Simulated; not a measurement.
# Yb2Cs2Se6Zn2, a composed functional: a self-consistent calculation at fixed positions

Program: an electronic-structure code (development build), plane waves with its own PAW datasets. The cell is a known structure type with other elements put in, then strained and with its atoms displaced. It was generated, and needn't be a real material.

## Input

Lengths are in Å, energies in eV and positions fractional. Keys for the starting density, mixing and convergence are left out.

```yaml
crystal:
  lattice:
    - [4.014393, 0.02139, 0.018799]
    - [1.966348, -7.548796, -0.033622]
    - [-0.049681, -0.059537, -10.525272]
  atoms:
    - { symbol: Yb, position: [0.002431, 0.013861, 0.999998] }
    - { symbol: Yb, position: [0.994212, 0.997756, 0.516733] }
    - { symbol: Cs, position: [0.698872, 0.527938, 0.743436] }
    - { symbol: Cs, position: [0.212224, 0.491327, 0.268305] }
    - { symbol: Se, position: [0.336834, 0.255272, 0.935227] }
    - { symbol: Se, position: [0.577462, 0.782498, 0.448268] }
    - { symbol: Se, position: [0.61882, 0.785436, 0.072031] }
    - { symbol: Se, position: [0.366374, 0.251862, 0.555338] }
    - { symbol: Se, position: [0.02178, 0.892518, 0.757495] }
    - { symbol: Se, position: [0.91236, 0.124694, 0.258462] }
    - { symbol: Zn, position: [0.458824, 0.085627, 0.743553] }
    - { symbol: Zn, position: [0.554803, 0.912624, 0.257536] }
kpoints:
  mp_grid: { grid: [5, 3, 2], shift: [0.0, 0.0, 0.0] }
magnetization:
  spin_polarized: false
scf:
  occupations: { method: fermi_dirac }
  lower_state_search: standard
hamiltonian:
  pseudopotentials: { kind: paw }
  xc: { exchange: r2scan, correlation: pbe }
basis:
  ecutwfc: 500
```

## Result

- Free energy: -78511.5006 eV per cell, -6542.6250 eV per atom (its zero depends on the PAW datasets)
- Energy extrapolated to zero smearing: -78511.3117 eV per cell
- Valence electrons: 186
- k-points at the start of the run: 16
- Spin: not polarised

Electrons near each atom are the smooth valence density's integral over a sphere (radii in Å: Yb 1.40, Cs 1.40, Se 1.40, Zn 1.40). The spheres may overlap, only waves up to 11 Å⁻¹ are summed, and the values aren't ionic charges.

| Atom | Electrons |
|---|---|
| Yb 1 | 22.04 |
| Yb 2 | 22.11 |
| Cs 3 | 6.72 |
| Cs 4 | 6.71 |
| Se 5 | 15.17 |
| Se 6 | 15.34 |
| Se 7 | 15.31 |
| Se 8 | 15.18 |
| Se 9 | 15.30 |
| Se 10 | 15.18 |
| Zn 11 | 11.49 |
| Zn 12 | 11.70 |

Long-wave Fourier components of the smooth valence density, as its integral over the cell times exp(-iG·r), in electrons:

| h k l | d, Å | Re | Im |
|---|---|---|---|
| 0 0 1 | 10.524 | -3.32 | 2.14 |
| 0 1 0 | 7.559 | 76.8 | -2.57 |
| 0 1 1 | 6.173 | 11.8 | -0.88 |
| 0 1 -1 | 6.107 | -11.7 | -2.42 |
| 0 0 2 | 5.262 | 20.6 | -1.82 |
| 0 1 2 | 4.342 | 18.5 | -5.64 |
| 0 1 -2 | 4.296 | 12.4 | 1.62 |
| 1 0 0 | 3.890 | 6.61 | 0.24 |
| 1 1 0 | 3.869 | 2.85 | 1.69 |
| 0 2 0 | 3.779 | 8.75 | 7.51 |
| 1 0 -1 | 3.663 | -13.4 | -3.30 |
| 1 1 -1 | 3.639 | 15.3 | -3.75 |
| 1 0 1 | 3.635 | 23.1 | 3.09 |
| 1 1 1 | 3.625 | -18.9 | 0.69 |

This state isn't known to be the ground state.
